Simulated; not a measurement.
# TaCuN2, PBE: a self-consistent calculation at fixed positions

Program: an electronic-structure code (development build), plane waves with its own PAW datasets. The cell is strained, with displaced atoms. It was generated, and needn't be a real material.

## Input

Lengths are in Å, energies in eV and positions fractional. Keys for the starting density, mixing and convergence are left out.

```yaml
crystal:
  lattice:
    - [3.197216, 0.012634, 0.027339]
    - [-1.587666, 2.722897, 0.014122]
    - [0.043379, -1.759992, 5.919703]
  atoms:
    - { symbol: Ta, position: [0.49814, 0.0069, 0.495274] }
    - { symbol: Cu, position: [0.99257, 0.992419, 0.999711] }
    - { symbol: "N", position: [0.11495, 0.242057, 0.358567] }
    - { symbol: "N", position: [0.880868, 0.771191, 0.648896] }
kpoints:
  mp_grid: { grid: [7, 7, 3], shift: [0.5, 0.5, 0.0] }
magnetization:
  spin_polarized: false
scf:
  occupations: { method: cold, width: 0.2907 }
  lower_state_search: "off"
hamiltonian:
  pseudopotentials: { kind: paw }
  xc: pbe
basis:
  ecutwfc: 420
```

## Result

- Free energy: -17326.3356 eV per cell, -4331.5839 eV per atom (its zero depends on the PAW datasets)
- Energy extrapolated to zero smearing: -17326.3356 eV per cell
- Valence electrons: 42
- k-points at the start of the run: 74
- Spin: not polarised

Electrons near each atom are the smooth valence density's integral over a sphere (radii in Å: Ta 1.40, Cu 1.40, N 1.02). The spheres may overlap, only waves up to 11 Å⁻¹ are summed, and the values aren't ionic charges.

| Atom | Electrons |
|---|---|
| Ta 1 | 11.95 |
| Cu 2 | 18.31 |
| N 3 | 5.18 |
| N 4 | 5.10 |

Long-wave Fourier components of the smooth valence density, as its integral over the cell times exp(-iG·r), in electrons:

| h k l | d, Å | Re | Im |
|---|---|---|---|
| 0 0 1 | 5.937 | 1.39 | -0.13 |
| 0 0 2 | 2.968 | 19.2 | 0.52 |
| 1 0 0 | 2.745 | 12.9 | 0.64 |
| 1 -1 0 | 2.715 | 12.8 | -0.07 |
| 0 1 -1 | 2.689 | 12.8 | 0.97 |
| 1 -1 1 | 2.630 | 19.6 | 0.48 |
| 1 0 -1 | 2.625 | 19.5 | 0.54 |
| 0 1 0 | 2.624 | 19.6 | 0.37 |
| 1 0 1 | 2.377 | 12.2 | 0.87 |
| 1 -1 -1 | 2.335 | 12.1 | -0.32 |
| 0 1 -2 | 2.306 | 11.9 | 0.07 |
| 0 1 1 | 2.188 | 3.90 | 0.93 |
| 1 -1 2 | 2.181 | 3.96 | -0.47 |
| 1 0 -2 | 2.160 | 4.00 | 0.47 |

This state isn't known to be the ground state.
